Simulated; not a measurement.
# Y2Cl6, r2SCAN: a self-consistent calculation at fixed positions

Program: an electronic-structure code (development build), plane waves with its own PAW datasets. The cell is a known structure type with other elements put in, at an estimated volume, with no exact symmetry. It was generated, and needn't be a real material.

## Input

Lengths are in Å, energies in eV and positions fractional. Keys for the starting density, mixing and convergence are left out.

```yaml
crystal:
  lattice:
    - [6.67954308, -0.03328056, 0.0425774]
    - [-3.36859288, 5.88574526, 0.04312827]
    - [-3.31259572, 2.03726918, 5.90577953]
  atoms:
    - { symbol: "Y", position: [0.984534, 0.982444, 0.008097] }
    - { symbol: "Y", position: [0.508787, 0.50671, 0.500227] }
    - { symbol: Cl, position: [0.149038, 0.65063, 0.265145] }
    - { symbol: Cl, position: [0.381746, 0.277708, 0.257695] }
    - { symbol: Cl, position: [0.745685, 0.847687, 0.272609] }
    - { symbol: Cl, position: [0.853111, 0.332826, 0.771325] }
    - { symbol: Cl, position: [0.654943, 0.729562, 0.76595] }
    - { symbol: Cl, position: [0.256333, 0.146648, 0.738579] }
kpoints:
  mp_grid: { grid: [3, 3, 3], shift: [0.0, 0.5, 0.5] }
magnetization:
  spin_polarized: false
scf:
  occupations: { method: fermi_dirac }
  lower_state_search: "off"
hamiltonian:
  pseudopotentials: { kind: paw }
  xc: r2scan
basis:
  ecutwfc: 500
```

## Result

- Free energy: -14240.2416 eV per cell, -1780.0302 eV per atom (its zero depends on the PAW datasets)
- Energy extrapolated to zero smearing: -14240.2416 eV per cell
- Valence electrons: 64
- k-points at the start of the run: 14
- Spin: not polarised

Electrons near each atom are the smooth valence density's integral over a sphere (radii in Å: Y 1.40, Cl 1.28). The spheres may overlap, only waves up to 11 Å⁻¹ are summed, and the values aren't ionic charges.

| Atom | Electrons |
|---|---|
| Y 1 | 8.89 |
| Y 2 | 9.09 |
| Cl 3 | 6.34 |
| Cl 4 | 6.31 |
| Cl 5 | 6.39 |
| Cl 6 | 6.34 |
| Cl 7 | 6.34 |
| Cl 8 | 6.32 |

Long-wave Fourier components of the smooth valence density, as its integral over the cell times exp(-iG·r), in electrons:

| h k l | d, Å | Re | Im |
|---|---|---|---|
| 0 0 1 | 5.904 | -0.79 | -0.39 |
| 1 -1 -1 | 5.537 | -1.14 | 0.23 |
| 0 1 0 | 5.534 | -1.27 | 1.02 |
| 1 0 0 | 5.530 | -1.08 | 2.02 |
| 0 1 1 | 4.942 | 21.8 | 0.54 |
| 1 -1 0 | 4.870 | 22.2 | -0.65 |
| 1 0 -1 | 4.792 | 21.1 | 1.00 |
| 1 0 1 | 3.553 | 7.53 | 1.72 |
| 1 -1 -2 | 3.526 | 8.08 | 1.25 |
| 0 1 -1 | 3.498 | 5.79 | -0.47 |
| 1 -2 -1 | 3.390 | -1.42 | -0.35 |
| 1 1 0 | 3.361 | 2.45 | 1.46 |
| 2 -1 -1 | 3.339 | 1.95 | -0.23 |
| 0 1 2 | 3.063 | -0.60 | -0.30 |

This state isn't known to be the ground state.
